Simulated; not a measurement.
# Ag6Te4Cs2, PBE with spin-orbit coupling: a self-consistent calculation at fixed positions

Program: an electronic-structure code (development build), plane waves with its own PAW datasets. The cell is a known structure type with other elements put in, at an estimated volume. It was generated, and needn't be a real material.

## Input

Lengths are in Å, energies in eV and positions fractional. Keys for the starting density, mixing and convergence are left out.

```yaml
crystal:
  lattice:
    - [0.0, 4.620578, 0.0]
    - [8.779798, -2.310289, 0.0]
    - [3.589719, 0.0, -8.440455]
  atoms:
    - { symbol: Ag, position: [0.6925, 0.385, 0.542] }
    - { symbol: Ag, position: [0.3075, 0.615, 0.458] }
    - { symbol: Te, position: [0.5204, 0.0408, 0.7735] }
    - { symbol: Te, position: [0.4796, 0.9592, 0.2265] }
    - { symbol: Te, position: [0.2018, 0.4036, 0.2991] }
    - { symbol: Te, position: [0.7982, 0.5964, 0.7009] }
    - { symbol: Ag, position: [0.0622, 0.1244, 0.5922] }
    - { symbol: Ag, position: [0.9378, 0.8756, 0.4078] }
    - { symbol: Cs, position: [0.1347, 0.2694, 0.9535] }
    - { symbol: Cs, position: [0.8653, 0.7306, 0.0465] }
    - { symbol: Ag, position: [0.5878, 0.1756, 0.3745] }
    - { symbol: Ag, position: [0.4122, 0.8244, 0.6255] }
kpoints:
  mp_grid: { grid: [4, 3, 2], shift: [0.0, 0.5, 0.5] }
magnetization:
  noncollinear: true
  spin_orbit: true
scf:
  occupations: { method: cold, width: 0.0339 }
hamiltonian:
  pseudopotentials: { kind: paw_fr }
  xc: pbe
basis:
  ecutwfc: 420
```

## Result

- Free energy: -84842.7708 eV per cell, -7070.2309 eV per atom (its zero depends on the PAW datasets)
- Energy extrapolated to zero smearing: -84842.7708 eV per cell
- Valence electrons: 196
- k-points at the start of the run: 12
- Spin: spinor wavefunctions, with every site's spin moment under 0.01 μB

Electrons near each atom are the smooth valence density's integral over a sphere (radii in Å: Ag 1.40, Te 1.40, Cs 1.40). The spheres may overlap, only waves up to 11 Å⁻¹ are summed, and the values aren't ionic charges.

| Atom | Electrons |
|---|---|
| Ag 1 | 18.01 |
| Ag 2 | 18.01 |
| Te 3 | 14.18 |
| Te 4 | 14.18 |
| Te 5 | 14.13 |
| Te 6 | 14.13 |
| Ag 7 | 18.05 |
| Ag 8 | 18.05 |
| Cs 9 | 6.70 |
| Cs 10 | 6.70 |
| Ag 11 | 18.04 |
| Ag 12 | 18.04 |

Long-wave Fourier components of the smooth valence density, as its integral over the cell times exp(-iG·r), in electrons:

| h k l | d, Å | Re | Im |
|---|---|---|---|
| 0 0 1 | 8.441 | -79.9 | 0.00 |
| 0 1 0 | 8.079 | 17.1 | 0.00 |
| 0 1 1 | 7.479 | -3.86 | 0.00 |
| 0 1 -1 | 4.949 | 9.42 | 0.00 |
| 0 1 2 | 4.540 | -5.75 | 0.00 |
| 1 0 0 | 4.442 | -18.8 | 0.00 |
| 1 -1 0 | 4.442 | -18.8 | 0.00 |
| 0 2 1 | 4.370 | 24.0 | 0.00 |
| 0 0 2 | 4.220 | 4.06 | 0.00 |
| 1 0 1 | 4.118 | -6.59 | 0.00 |
| 1 -1 -1 | 4.118 | -6.59 | 0.00 |
| 0 2 0 | 4.040 | 5.63 | 0.00 |
| 1 0 -1 | 3.768 | 16.6 | 0.00 |
| 1 -1 1 | 3.768 | 16.6 | 0.00 |

This state isn't known to be the ground state.
